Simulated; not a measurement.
# F6CaPb, r2SCAN: a self-consistent calculation at fixed positions

Program: an electronic-structure code (development build), plane waves with its own PAW datasets. The cell is a slab in vacuum. It was generated, and needn't be a real material.

## Input

Lengths are in Å, energies in eV and positions fractional. Keys for the starting density, mixing and convergence are left out.

```yaml
crystal:
  lattice:
    - [5.948461, 0.0, 0.0]
    - [2.897282, -5.237367, 0.0]
    - [0.0, 0.0, 20.70211952]
  atoms:
    - { symbol: F, position: [0.88601, 0.365241, 0.47580878] }
    - { symbol: F, position: [0.890061, 0.892648, 0.46175315] }
    - { symbol: F, position: [0.554763, 0.090859, 0.58941402] }
    - { symbol: F, position: [0.520545, 0.573403, 0.58391243] }
    - { symbol: F, position: [0.015685, 0.585086, 0.57859813] }
    - { symbol: F, position: [0.36741, 0.921991, 0.47502823] }
    - { symbol: Ca, position: [0.702729, 0.702053, 0.52341758] }
    - { symbol: Pb, position: [0.011004, 0.091304, 0.41058598] }
kpoints:
  mp_grid: { grid: [4, 4, 1], shift: [0.5, 0.0, 0.0] }
magnetization:
  spin_polarized: false
scf:
  occupations: { method: fermi_dirac, width: 0.016 }
  lower_state_search: "off"
hamiltonian:
  pseudopotentials: { kind: paw }
  xc: r2scan
efield:
  axis: 3
  dipole_correction: true
basis:
  ecutwfc: 500
```

## Result

- Free energy: -18597.7852 eV per cell, -2324.7232 eV per atom (its zero depends on the PAW datasets)
- Energy extrapolated to zero smearing: -18597.7709 eV per cell
- Valence electrons: 66
- k-points at the start of the run: 8
- Spin: not polarised

Electrons near each atom are the smooth valence density's integral over a sphere (radii in Å: F 0.96, Ca 1.40, Pb 1.40). The spheres may overlap, only waves up to 11 Å⁻¹ are summed, and the values aren't ionic charges.

| Atom | Electrons |
|---|---|
| F 1 | 6.81 |
| F 2 | 6.77 |
| F 3 | 6.38 |
| F 4 | 6.50 |
| F 5 | 6.51 |
| F 6 | 6.72 |
| Ca 7 | 9.08 |
| Pb 8 | 12.19 |

Long-wave Fourier components of the smooth valence density, as its integral over the cell times exp(-iG·r), in electrons:

| h k l | d, Å | Re | Im |
|---|---|---|---|
| 0 0 1 | 20.702 | -60.0 | 1.05 |
| 0 0 2 | 10.351 | 44.0 | -1.69 |
| 0 0 3 | 6.901 | -23.3 | 1.35 |
| 0 1 0 | 5.237 | 7.47 | 6.54 |
| 1 0 0 | 5.205 | 8.09 | 12.6 |
| 0 0 4 | 5.176 | 4.22 | 0.53 |
| 1 1 0 | 5.140 | -1.88 | -12.0 |
| 0 1 1 | 5.077 | -11.0 | -16.3 |
| 0 1 -1 | 5.077 | -1.84 | 2.33 |
| 1 0 1 | 5.048 | -9.04 | -22.7 |
| 1 0 -1 | 5.048 | -5.37 | -1.33 |
| 1 1 1 | 4.988 | -3.32 | 4.23 |
| 1 1 -1 | 4.988 | 8.68 | 18.9 |
| 0 1 2 | 4.673 | 11.6 | 24.0 |

This state isn't known to be the ground state.
